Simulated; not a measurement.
# H8Rb, r2SCAN: a self-consistent calculation at fixed positions

Program: an electronic-structure code (development build), plane waves with its own PAW datasets. The system is an isolated atom, molecule or cluster in a periodic box.

## Input

Lengths are in Å, energies in eV and positions fractional. Keys for the starting density, mixing and convergence are left out.

```yaml
crystal:
  lattice:
    - [12.992609, 0.0, 0.0]
    - [0.0, 12.070652, 0.0]
    - [0.0, 0.0, 12.589444]
  atoms:
    - { symbol: H, position: [0.604877941, 0.687109484, 0.452200302] }
    - { symbol: H, position: [0.363175288, 0.594912876, 0.634346032] }
    - { symbol: H, position: [0.532190201, 0.574017777, 0.299996771] }
    - { symbol: H, position: [0.290687769, 0.477939807, 0.480928779] }
    - { symbol: H, position: [0.709312231, 0.519923976, 0.516764151] }
    - { symbol: H, position: [0.635310158, 0.40451517, 0.364078995] }
    - { symbol: Rb, position: [0.494852533, 0.49912055, 0.503038671] }
    - { symbol: H, position: [0.463035101, 0.423320921, 0.700003229] }
    - { symbol: H, position: [0.391831729, 0.312890516, 0.547986999] }
kpoints:
  mp_grid: { grid: [1, 1, 1], shift: [0.0, 0.0, 0.0] }
magnetization:
  spin_polarized: true
scf:
  occupations: { method: fermi_dirac, width: 0.0411 }
hamiltonian:
  pseudopotentials: { kind: paw }
  xc: r2scan
basis:
  ecutwfc: 500
```

## Result

- Free energy: -3389.5402 eV per cell, -376.6156 eV per atom (its zero depends on the PAW datasets)
- Energy extrapolated to zero smearing: -3389.5400 eV per cell
- Valence electrons: 17
- k-points at the start of the run: 1
- Spin: collinear
- Total spin moment of the cell: about 5.0 μB

Electrons near each atom are the smooth valence density's integral over a sphere (radii in Å: H 0.66, Rb 1.40). The spheres may overlap, only waves up to 11 Å⁻¹ are summed, and the values aren't ionic charges. The spin moments are the program's own, from other spheres that don't overlap.

| Atom | Electrons | Spin moment, μB |
|---|---|---|
| H 1 | 0.46 | 0.71 |
| H 2 | 0.48 | 0.70 |
| H 3 | 0.48 | 0.69 |
| H 4 | 0.48 | 0.71 |
| H 5 | 0.45 | -0.76 |
| H 6 | 0.46 | 0.72 |
| Rb 7 | 7.47 | 0.06 |
| H 8 | 0.48 | 0.69 |
| H 9 | 0.48 | 0.69 |

Long-wave Fourier components of the smooth valence density, as its integral over the cell times exp(-iG·r), in electrons:

| h k l | d, Å | Re | Im |
|---|---|---|---|
| 1 0 0 | 12.993 | -13.7 | -0.49 |
| 0 0 1 | 12.589 | -14.1 | 0.19 |
| 0 1 0 | 12.071 | -14.4 | -0.11 |
| 1 0 1 | 9.041 | 12.9 | 0.25 |
| 1 0 -1 | 9.041 | 9.49 | 0.59 |
| 1 1 0 | 8.843 | 10.9 | 0.49 |
| 1 -1 0 | 8.843 | 12.4 | 0.34 |
| 0 1 1 | 8.713 | 12.6 | -0.05 |
| 0 1 -1 | 8.713 | 11.4 | 0.25 |
| 1 1 1 | 7.236 | -10.8 | -0.29 |
| 1 1 -1 | 7.236 | -6.89 | -0.56 |
| 1 -1 1 | 7.236 | -11.0 | -0.14 |
| 1 -1 -1 | 7.236 | -9.96 | -0.45 |
| 2 0 0 | 6.496 | 7.48 | 0.66 |

This state isn't known to be the ground state.
